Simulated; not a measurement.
# Cu2H2, PBE: a self-consistent calculation at fixed positions

Program: an electronic-structure code (development build), plane waves with its own PAW datasets. The cell is strained, with displaced atoms. It was generated, and needn't be a real material.

## Input

Lengths are in Å, energies in eV and positions fractional. Keys for the starting density, mixing and convergence are left out.

```yaml
crystal:
  lattice:
    - [1.523098, 2.456852, 0.005184]
    - [-1.475415, 2.429322, 0.053919]
    - [-0.077727, 0.054423, 4.622047]
  atoms:
    - { symbol: Cu, position: [0.330435, 0.336903, 0.00326] }
    - { symbol: Cu, position: [0.6879, 0.653951, 0.514552] }
    - { symbol: H, position: [0.360235, 0.330883, 0.378186] }
    - { symbol: H, position: [0.679881, 0.643179, 0.872373] }
kpoints:
  mp_grid: { grid: [7, 7, 4], shift: [0.0, 0.5, 0.5] }
magnetization:
  spin_polarized: false
scf:
  occupations: { method: fermi_dirac }
  lower_state_search: "off"
hamiltonian:
  pseudopotentials: { kind: paw }
  xc: pbe
basis:
  ecutwfc: 420
```

## Result

- Free energy: -13281.4733 eV per cell, -3320.3683 eV per atom (its zero depends on the PAW datasets)
- Energy extrapolated to zero smearing: -13281.4732 eV per cell
- Valence electrons: 40
- k-points at the start of the run: 98
- Spin: not polarised

Electrons near each atom are the smooth valence density's integral over a sphere (radii in Å: Cu 1.40, H 0.66). The spheres may overlap, only waves up to 11 Å⁻¹ are summed, and the values aren't ionic charges.

| Atom | Electrons |
|---|---|
| Cu 1 | 18.57 |
| Cu 2 | 18.60 |
| H 3 | 0.71 |
| H 4 | 0.73 |

Long-wave Fourier components of the smooth valence density, as the integral over the cell of the density times exp(-iG·r), in electrons:

| h k l | d, Å | Re | Im |
|---|---|---|---|
| 0 0 1 | 4.619 | 0.05 | 1.21 |
| 1 0 0 | 2.577 | -12.3 | 0.75 |
| 0 1 0 | 2.532 | -15.1 | -0.47 |
| 1 1 0 | 2.442 | -14.0 | 0.41 |
| 0 0 2 | 2.310 | 25.0 | -1.78 |
| 1 0 -1 | 2.266 | 0.67 | -21.5 |
| 0 1 1 | 2.260 | -1.24 | -20.8 |
| 1 0 1 | 2.235 | -3.08 | -21.8 |
| 0 1 -1 | 2.183 | 2.21 | -19.2 |
| 1 1 1 | 2.181 | 2.33 | 19.5 |
| 1 1 -1 | 2.138 | -1.21 | 20.3 |
| 0 1 2 | 1.742 | -9.71 | 0.41 |
| 1 0 -2 | 1.734 | -9.94 | -0.21 |
| 1 0 2 | 1.706 | -7.25 | 0.86 |

This state isn't known to be the ground state.
